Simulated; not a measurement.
# K2F6RhNa, PBEsol: a self-consistent calculation at fixed positions

Program: an electronic-structure code (development build), plane waves with its own PAW datasets. The cell is strained, with displaced atoms. It was generated, and needn't be a real material.

## Input

Lengths are in Å, energies in eV and positions fractional. Keys for the starting density, mixing and convergence are left out.

```yaml
crystal:
  lattice:
    - [-0.078545, 4.150961, 3.897421]
    - [4.023256, -0.058576, 3.877452]
    - [3.990949, 4.098684, -0.026268]
  atoms:
    - { symbol: K, position: [0.252934, 0.257022, 0.223462] }
    - { symbol: K, position: [0.779639, 0.734945, 0.737428] }
    - { symbol: F, position: [0.806054, 0.244536, 0.186207] }
    - { symbol: F, position: [0.217956, 0.762397, 0.266407] }
    - { symbol: F, position: [0.201569, 0.759847, 0.793655] }
    - { symbol: F, position: [0.762445, 0.225931, 0.779879] }
    - { symbol: F, position: [0.227344, 0.267622, 0.764873] }
    - { symbol: F, position: [0.760789, 0.748291, 0.261926] }
    - { symbol: Rh, position: [0.010432, 0.020357, 0.005878] }
    - { symbol: Na, position: [0.484533, 0.482075, 0.508786] }
kpoints:
  mp_grid: { grid: [4, 4, 4], shift: [0.5, 0.0, 0.0] }
magnetization:
  spin_polarized: false
scf:
  occupations: { method: fermi_dirac }
  lower_state_search: "off"
hamiltonian:
  pseudopotentials: { kind: paw }
  xc: pbesol
basis:
  ecutwfc: 420
```

## Result

- Free energy: -15653.5617 eV per cell, -1565.3562 eV per atom (its zero depends on the PAW datasets)
- Energy extrapolated to zero smearing: -15653.5616 eV per cell
- Valence electrons: 86
- k-points at the start of the run: 32
- Spin: not polarised

Electrons near each atom are the smooth valence density's integral over a sphere (radii in Å: K 1.40, F 0.96, Rh 1.40, Na 1.40). The spheres may overlap, only waves up to 11 Å⁻¹ are summed, and the values aren't ionic charges.

| Atom | Electrons |
|---|---|
| K 1 | 7.87 |
| K 2 | 7.88 |
| F 3 | 6.99 |
| F 4 | 6.73 |
| F 5 | 6.75 |
| F 6 | 6.71 |
| F 7 | 6.84 |
| F 8 | 6.70 |
| Rh 9 | 18.04 |
| Na 10 | 8.99 |

Long-wave Fourier components of the smooth valence density, as its integral over the cell times exp(-iG·r), in electrons:

| h k l | d, Å | Re | Im |
|---|---|---|---|
| 1 0 0 | 4.709 | 14.4 | -1.72 |
| 0 1 0 | 4.677 | 6.20 | -2.39 |
| 0 0 1 | 4.633 | 11.3 | 0.21 |
| 1 1 1 | 4.591 | 6.81 | -4.21 |
| 1 0 1 | 4.153 | 20.3 | -0.35 |
| 0 1 1 | 4.045 | 20.6 | -7.08 |
| 1 1 0 | 3.900 | 18.8 | 0.97 |
| 1 -1 0 | 2.938 | 16.7 | 0.04 |
| 1 1 2 | 2.859 | 16.0 | -1.18 |
| 0 1 -1 | 2.846 | 15.2 | -3.83 |
| 2 1 1 | 2.841 | 14.7 | -1.37 |
| 1 0 -1 | 2.824 | 17.2 | 0.17 |
| 1 2 1 | 2.792 | 14.5 | 0.20 |
| 2 0 1 | 2.503 | 2.92 | -2.15 |

This state isn't known to be the ground state.
